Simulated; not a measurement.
# Fe2C2O6, PBE: a self-consistent calculation at fixed positions

Program: an electronic-structure code (development build), plane waves with its own PAW datasets. The cell matches entry 9015650 of the Crystallography Open Database, at 0.981 times its volume per atom.

## Input

Lengths are in Å, energies in eV and positions fractional. Keys for the starting density, mixing and convergence are left out.

```yaml
crystal:
  lattice:
    - [2.25463485, 1.30171758, 4.56987015]
    - [-2.25463485, 1.30171758, 4.56987015]
    - [0.0, -2.60342522, 4.56987015]
  atoms:
    - { symbol: Fe, position: [0.0, 0.0, 0.0] }
    - { symbol: Fe, position: [0.5, 0.5, 0.5] }
    - { symbol: C, position: [0.25, 0.25, 0.25] }
    - { symbol: C, position: [0.75, 0.75, 0.75] }
    - { symbol: O, position: [0.5295, 0.9705, 0.25] }
    - { symbol: O, position: [0.25, 0.5295, 0.9705] }
    - { symbol: O, position: [0.9705, 0.25, 0.5295] }
    - { symbol: O, position: [0.4705, 0.0295, 0.75] }
    - { symbol: O, position: [0.75, 0.4705, 0.0295] }
    - { symbol: O, position: [0.0295, 0.75, 0.4705] }
  symmetry: { detect: false, time_reversal: true }
kpoints:
  mp_grid: { grid: [5, 5, 5], shift: [0.5, 0.5, 0.5] }
magnetization:
  spin_polarized: true
scf:
  occupations: { method: fermi_dirac }
  lower_state_search: "off"
hamiltonian:
  pseudopotentials: { kind: paw }
  xc: pbe
basis:
  ecutwfc: 420
```

## Result

- Free energy: -12862.7249 eV per cell, -1286.2725 eV per atom (its zero depends on the PAW datasets)
- Energy extrapolated to zero smearing: -12862.5783 eV per cell
- Valence electrons: 76
- k-points at the start of the run: 63
- Spin: collinear
- Total spin moment of the cell: about 0.0 μB

Electrons near each atom are the smooth valence density's integral over a sphere (radii in Å: Fe 1.40, C 1.06, O 0.95). The spheres may overlap, only waves up to 11 Å⁻¹ are summed, and the values aren't ionic charges. The spin moments are the program's own, from other spheres that don't overlap.

| Atom | Electrons | Spin moment, μB |
|---|---|---|
| Fe 1 | 16.14 | -3.10 |
| Fe 2 | 16.14 | 3.10 |
| C 3 | 6.32 | 0.00 |
| C 4 | 6.32 | 0.00 |
| O 5 | 6.09 | 0.00 |
| O 6 | 6.09 | 0.00 |
| O 7 | 6.09 | 0.00 |
| O 8 | 6.09 | 0.00 |
| O 9 | 6.09 | 0.00 |
| O 10 | 6.09 | 0.00 |

Long-wave Fourier components of the smooth valence density, as its integral over the cell times exp(-iG·r), in electrons:

| h k l | d, Å | Re | Im |
|---|---|---|---|
| 1 1 0 | 3.393 | 13.6 | 0.00 |
| 0 1 1 | 3.393 | 13.6 | 0.00 |
| 1 0 1 | 3.393 | 13.6 | 0.00 |
| 1 2 1 | 2.576 | 29.2 | 0.00 |
| 2 1 1 | 2.576 | 29.2 | 0.00 |
| 1 1 2 | 2.576 | 29.2 | 0.00 |
| 2 2 2 | 2.285 | -5.25 | 0.00 |
| 0 1 -1 | 2.255 | 12.3 | 0.00 |
| 1 0 -1 | 2.255 | 12.3 | 0.00 |
| 1 -1 0 | 2.255 | 12.3 | 0.00 |
| 1 2 0 | 2.022 | -14.4 | 0.00 |
| 2 1 0 | 2.022 | 14.4 | 0.00 |
| 0 2 1 | 2.022 | 14.4 | 0.00 |
| 2 0 1 | 2.022 | -14.4 | 0.00 |

This state isn't known to be the ground state.
